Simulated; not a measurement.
# Si2Cr4O8, PBEsol: a self-consistent calculation at fixed positions

Program: an electronic-structure code (development build), plane waves with its own PAW datasets. The cell is a known structure type with other elements put in, at an estimated volume. It was generated, and needn't be a real material.

## Input

Lengths are in Å, energies in eV and positions fractional. Keys for the starting density, mixing and convergence are left out.

```yaml
crystal:
  lattice:
    - [4.73585184, 0.0, 0.0]
    - [-2.36792592, 4.10137123, 0.0]
    - [0.0, 0.0, 7.96521324]
  atoms:
    - { symbol: Si, position: [0.0, 0.0, 0.25] }
    - { symbol: Si, position: [0.0, 0.0, 0.75] }
    - { symbol: Cr, position: [0.3333, 0.6667, 0.05] }
    - { symbol: Cr, position: [0.6666, 0.3333, 0.55] }
    - { symbol: Cr, position: [0.3333, 0.6667, 0.45] }
    - { symbol: Cr, position: [0.6667, 0.3334, 0.95] }
    - { symbol: O, position: [0.3333, 0.6667, 0.25] }
    - { symbol: O, position: [0.6666, 0.3333, 0.75] }
    - { symbol: O, position: [0.6667, 0.0, 0.0] }
    - { symbol: O, position: [0.6667, 0.6667, 0.5] }
    - { symbol: O, position: [0.0, 0.6667, 0.0] }
    - { symbol: O, position: [0.3333, 0.0, 0.5] }
    - { symbol: O, position: [0.3333, 0.3333, 0.0] }
    - { symbol: O, position: [0.0, 0.3333, 0.5] }
kpoints:
  mp_grid: { grid: [5, 5, 3], shift: [0.0, 0.0, 0.5] }
magnetization:
  spin_polarized: false
scf:
  occupations: { method: fermi_dirac, width: 0.0709 }
  lower_state_search: "off"
hamiltonian:
  pseudopotentials: { kind: paw }
  xc: pbesol
basis:
  ecutwfc: 420
```

## Result

- Free energy: -19113.5162 eV per cell, -1365.2512 eV per atom (its zero depends on the PAW datasets)
- Energy extrapolated to zero smearing: -19113.4375 eV per cell
- Valence electrons: 112
- k-points at the start of the run: 38
- Spin: not polarised

Electrons near each atom are the smooth valence density's integral over a sphere (radii in Å: Si 1.40, Cr 1.40, O 0.95). The spheres may overlap, only waves up to 11 Å⁻¹ are summed, and the values aren't ionic charges.

| Atom | Electrons |
|---|---|
| Si 1 | 2.68 |
| Si 2 | 2.68 |
| Cr 3 | 17.61 |
| Cr 4 | 17.61 |
| Cr 5 | 17.61 |
| Cr 6 | 17.61 |
| O 7 | 6.05 |
| O 8 | 6.05 |
| O 9 | 5.99 |
| O 10 | 5.99 |
| O 11 | 5.99 |
| O 12 | 5.99 |
| O 13 | 5.99 |
| O 14 | 5.99 |

Long-wave Fourier components of the smooth valence density, as its integral over the cell times exp(-iG·r), in electrons:

| h k l | d, Å | Re | Im |
|---|---|---|---|
| 0 1 0 | 4.101 | -23.3 | 0.00 |
| 1 0 0 | 4.101 | -23.3 | 0.00 |
| 1 -1 0 | 4.101 | -23.3 | -0.01 |
| 0 0 2 | 3.983 | 51.7 | 0.00 |
| 0 1 1 | 3.646 | 19.6 | 0.00 |
| 0 1 -1 | 3.646 | -19.6 | 0.00 |
| 1 0 1 | 3.646 | -19.6 | 0.00 |
| 1 0 -1 | 3.646 | 19.6 | 0.01 |
| 1 -1 1 | 3.646 | 19.6 | 0.01 |
| 1 -1 -1 | 3.646 | -19.6 | -0.01 |
| 0 1 2 | 2.857 | -12.0 | 0.00 |
| 0 1 -2 | 2.857 | -12.0 | 0.01 |
| 1 0 2 | 2.857 | -12.0 | 0.00 |
| 1 0 -2 | 2.857 | -12.0 | 0.00 |

This state isn't known to be the ground state.
